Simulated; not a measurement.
# S4Bi4Cl4, a composed functional: a self-consistent calculation at fixed positions

Program: an electronic-structure code (development build), plane waves with its own PAW datasets. The cell is a slab in vacuum. It was generated, and needn't be a real material.

## Input

Lengths are in Å, energies in eV and positions fractional. Keys for the starting density, mixing and convergence are left out.

```yaml
crystal:
  lattice:
    - [4.007161, 0.0, 0.0]
    - [0.280838, -7.638634, 0.0]
    - [0.0, 0.0, 18.545118]
  atoms:
    - { symbol: S, position: [0.401408, 0.830281, 0.425483] }
    - { symbol: S, position: [0.785406, 0.683377, 0.155639] }
    - { symbol: S, position: [0.266267, 0.334131, 0.209199] }
    - { symbol: S, position: [0.813779, 0.133749, 0.481697] }
    - { symbol: Bi, position: [0.329452, 0.119043, 0.373011] }
    - { symbol: Bi, position: [0.764859, 0.348776, 0.1163] }
    - { symbol: Bi, position: [0.273289, 0.617551, 0.25051] }
    - { symbol: Bi, position: [0.850686, 0.82105, 0.522492] }
    - { symbol: Cl, position: [0.236198, 0.540839, 0.009774] }
    - { symbol: Cl, position: [0.854612, 0.983621, 0.289524] }
    - { symbol: Cl, position: [0.20653, 0.02476, 0.079145] }
    - { symbol: Cl, position: [0.874969, 0.470579, 0.349339] }
kpoints:
  mp_grid: { grid: [5, 3, 1], shift: [0.0, 0.0, 0.0] }
magnetization:
  spin_polarized: false
scf:
  occupations: { method: methfessel_paxton, width: 0.0303 }
  lower_state_search: "off"
hamiltonian:
  pseudopotentials: { kind: paw }
  xc: { exchange: rpbe, correlation: pbe }
basis:
  ecutwfc: 420
```

## Result

- Free energy: -57607.0238 eV per cell, -4800.5853 eV per atom (its zero depends on the PAW datasets)
- Energy extrapolated to zero smearing: -57607.0238 eV per cell
- Valence electrons: 112
- k-points at the start of the run: 8
- Spin: not polarised

Electrons near each atom are the smooth valence density's integral over a sphere (radii in Å: S 1.32, Bi 1.40, Cl 1.28). The spheres may overlap, only waves up to 11 Å⁻¹ are summed, and the values aren't ionic charges.

| Atom | Electrons |
|---|---|
| S 1 | 5.38 |
| S 2 | 5.21 |
| S 3 | 5.54 |
| S 4 | 5.29 |
| Bi 5 | 12.69 |
| Bi 6 | 12.58 |
| Bi 7 | 12.86 |
| Bi 8 | 12.76 |
| Cl 9 | 6.06 |
| Cl 10 | 6.21 |
| Cl 11 | 6.09 |
| Cl 12 | 6.22 |

Long-wave Fourier components of the smooth valence density, as the integral over the cell of the density times exp(-iG·r), in electrons:

| h k l | d, Å | Re | Im |
|---|---|---|---|
| 0 0 1 | 18.545 | -12.7 | -62.7 |
| 0 0 2 | 9.273 | 4.82 | -2.55 |
| 0 1 0 | 7.639 | -0.59 | 2.09 |
| 0 1 1 | 7.063 | -29.3 | -2.75 |
| 0 1 -1 | 7.063 | -18.1 | -18.3 |
| 0 0 3 | 6.182 | -7.00 | -9.56 |
| 0 1 2 | 5.896 | 15.9 | 16.3 |
| 0 1 -2 | 5.896 | 13.9 | -9.82 |
| 0 1 3 | 4.805 | -19.9 | -17.3 |
| 0 1 -3 | 4.805 | 18.2 | 2.38 |
| 0 0 4 | 4.636 | 2.12 | -9.91 |
| 1 0 0 | 4.005 | 7.59 | -1.70 |
| 0 1 4 | 3.963 | -2.79 | 18.2 |
| 0 1 -4 | 3.963 | -4.28 | 29.2 |

This state isn't known to be the ground state.
